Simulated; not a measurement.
# Mn2Ce2, PBE: a self-consistent calculation at fixed positions

Program: an electronic-structure code (development build), plane waves with its own PAW datasets. The cell is disordered. It was generated, and needn't be a real material.

## Input

Lengths are in Å, energies in eV and positions fractional. Keys for the starting density, mixing and convergence are left out.

```yaml
crystal:
  lattice:
    - [4.18282, 0.209733, 0.417511]
    - [0.878656, 4.882665, -0.626732]
    - [-0.65868, -0.941946, 4.664682]
  atoms:
    - { symbol: Mn, position: [0.891253, 0.662871, 0.026057], spin: 4.5, spin_axis: [1.0, 0.0, 0.0] }
    - { symbol: Mn, position: [0.419956, 0.603498, 0.276294], spin: 4.5, spin_axis: [-0.5, 0.86602, 0.0] }
    - { symbol: Ce, position: [0.733702, 0.193257, 0.546194], spin: 1, spin_axis: [-0.49999, -0.86603, 0.0] }
    - { symbol: Ce, position: [0.294789, 0.035768, 0.97357], spin: 1, spin_axis: [1.0, 1.0e-05, 0.0] }
kpoints:
  mp_grid: { grid: [5, 4, 4], shift: [0.5, 0.0, 0.0] }
magnetization:
  noncollinear: true
  spin_orbit: false
scf:
  occupations: { method: cold, width: 0.2082 }
hamiltonian:
  pseudopotentials: { kind: paw }
  xc: pbe
basis:
  ecutwfc: 420
```

## Result

- Free energy: -20946.6999 eV per cell, -5236.6750 eV per atom (its zero depends on the PAW datasets)
- Energy extrapolated to zero smearing: -20946.6859 eV per cell
- Valence electrons: 54
- k-points at the start of the run: 42
- Spin: spinor wavefunctions
- Total spin moment of the cell: about (0.3, 1.3, 0.0) μB

Electrons near each atom are the smooth valence density's integral over a sphere (radii in Å: Mn 1.40, Ce 1.40). The spheres may overlap, only waves up to 11 Å⁻¹ are summed, and the values aren't ionic charges. The spin moments are the program's own, under a smooth weight round each atom that overlaps its neighbours', so an atom can show some of a neighbour's spin and they needn't add up to the total.

| Atom | Electrons | Spin moment (x, y, z), μB |
|---|---|---|
| Mn 1 | 14.48 | 2.27, 0.33, 0.00 |
| Mn 2 | 14.38 | -1.08, 2.28, 0.00 |
| Ce 3 | 9.49 | -0.35, -0.52, 0.00 |
| Ce 4 | 9.56 | -0.31, -0.52, 0.00 |

Long-wave Fourier components of the smooth valence density, as its integral over the cell times exp(-iG·r), in electrons:

| h k l | d, Å | Re | Im |
|---|---|---|---|
| 0 1 0 | 4.606 | -6.43 | 9.53 |
| 0 0 1 | 4.522 | 10.6 | -11.1 |
| 1 0 0 | 4.113 | -3.88 | 2.08 |
| 0 1 -1 | 3.956 | -11.2 | 1.29 |
| 1 1 0 | 3.441 | 2.79 | -0.27 |
| 1 1 -1 | 3.105 | -17.2 | 5.38 |
| 1 0 1 | 3.078 | 4.20 | 5.86 |
| 1 0 -1 | 3.008 | 13.0 | -8.74 |
| 1 -1 0 | 2.795 | 1.29 | -3.75 |
| 0 1 1 | 2.793 | 7.27 | 19.7 |
| 1 -1 1 | 2.651 | 11.1 | -20.1 |
| 1 1 1 | 2.477 | -14.6 | -7.67 |
| 0 2 -1 | 2.403 | 9.05 | -3.92 |
| 0 1 -2 | 2.367 | 5.99 | -0.20 |

This state isn't known to be the ground state. An open f shell has many self-consistent states, and a run often ends in a higher one.
